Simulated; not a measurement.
# Ag5Te4Rb2, PBE: a self-consistent calculation at fixed positions

Program: an electronic-structure code (development build), plane waves with its own PAW datasets. The cell is a crystal's, with a point defect. It was generated, and needn't be a real material.

## Input

Lengths are in Å, energies in eV and positions fractional. Keys for the starting density, mixing and convergence are left out.

```yaml
crystal:
  lattice:
    - [-0.003756, 4.699045, -0.024743]
    - [8.956783, -2.356659, 0.036733]
    - [3.637894, 0.042281, -8.633588]
  atoms:
    - { symbol: Ag, position: [0.678156, 0.358189, 0.540451] }
    - { symbol: Ag, position: [0.24488, 0.608439, 0.492756] }
    - { symbol: Te, position: [0.527148, 0.065024, 0.730628] }
    - { symbol: Te, position: [0.481859, 0.961449, 0.234801] }
    - { symbol: Te, position: [0.19883, 0.395753, 0.334427] }
    - { symbol: Te, position: [0.832024, 0.623748, 0.679132] }
    - { symbol: Ag, position: [0.124318, 0.10751, 0.595282] }
    - { symbol: Ag, position: [0.024704, 0.903727, 0.365509] }
    - { symbol: Rb, position: [0.123645, 0.298709, 0.963962] }
    - { symbol: Rb, position: [0.851706, 0.709618, 0.067917] }
    - { symbol: Ag, position: [0.583454, 0.168754, 0.385462] }
kpoints:
  mp_grid: { grid: [4, 2, 2], shift: [0.0, 0.0, 0.0] }
magnetization:
  spin_polarized: false
scf:
  occupations: { method: fermi_dirac }
  lower_state_search: "off"
hamiltonian:
  pseudopotentials: { kind: paw }
  xc: pbe
basis:
  ecutwfc: 420
```

## Result

- Free energy: -72408.9700 eV per cell, -6582.6336 eV per atom (its zero depends on the PAW datasets)
- Energy extrapolated to zero smearing: -72408.8977 eV per cell
- Valence electrons: 177
- k-points at the start of the run: 12
- Spin: not polarised

Electrons near each atom are the smooth valence density's integral over a sphere (radii in Å: Ag 1.40, Te 1.40, Rb 1.40). The spheres may overlap, only waves up to 11 Å⁻¹ are summed, and the values aren't ionic charges.

| Atom | Electrons |
|---|---|
| Ag 1 | 18.14 |
| Ag 2 | 17.99 |
| Te 3 | 14.34 |
| Te 4 | 14.32 |
| Te 5 | 14.12 |
| Te 6 | 14.06 |
| Ag 7 | 18.28 |
| Ag 8 | 18.21 |
| Rb 9 | 7.44 |
| Rb 10 | 7.43 |
| Ag 11 | 18.08 |

Long-wave Fourier components of the smooth valence density, as its integral over the cell times exp(-iG·r), in electrons:

| h k l | d, Å | Re | Im |
|---|---|---|---|
| 0 0 1 | 8.643 | -75.1 | -12.3 |
| 0 1 0 | 8.262 | 13.6 | -20.1 |
| 0 1 1 | 7.618 | 7.60 | 6.00 |
| 0 1 -1 | 5.074 | -1.20 | 25.6 |
| 0 1 2 | 4.633 | -23.5 | -2.27 |
| 1 -1 0 | 4.526 | -14.1 | -23.7 |
| 1 0 0 | 4.513 | 0.06 | -6.84 |
| 0 2 1 | 4.455 | 28.5 | 13.1 |
| 0 0 2 | 4.322 | 6.27 | 4.11 |
| 1 0 1 | 4.205 | -14.6 | 11.3 |
| 1 -1 -1 | 4.177 | -4.28 | 10.1 |
| 0 2 0 | 4.131 | 12.9 | -16.5 |
| 1 -1 1 | 3.861 | 21.3 | 22.3 |
| 1 0 -1 | 3.824 | 13.6 | 4.17 |

This state isn't known to be the ground state.
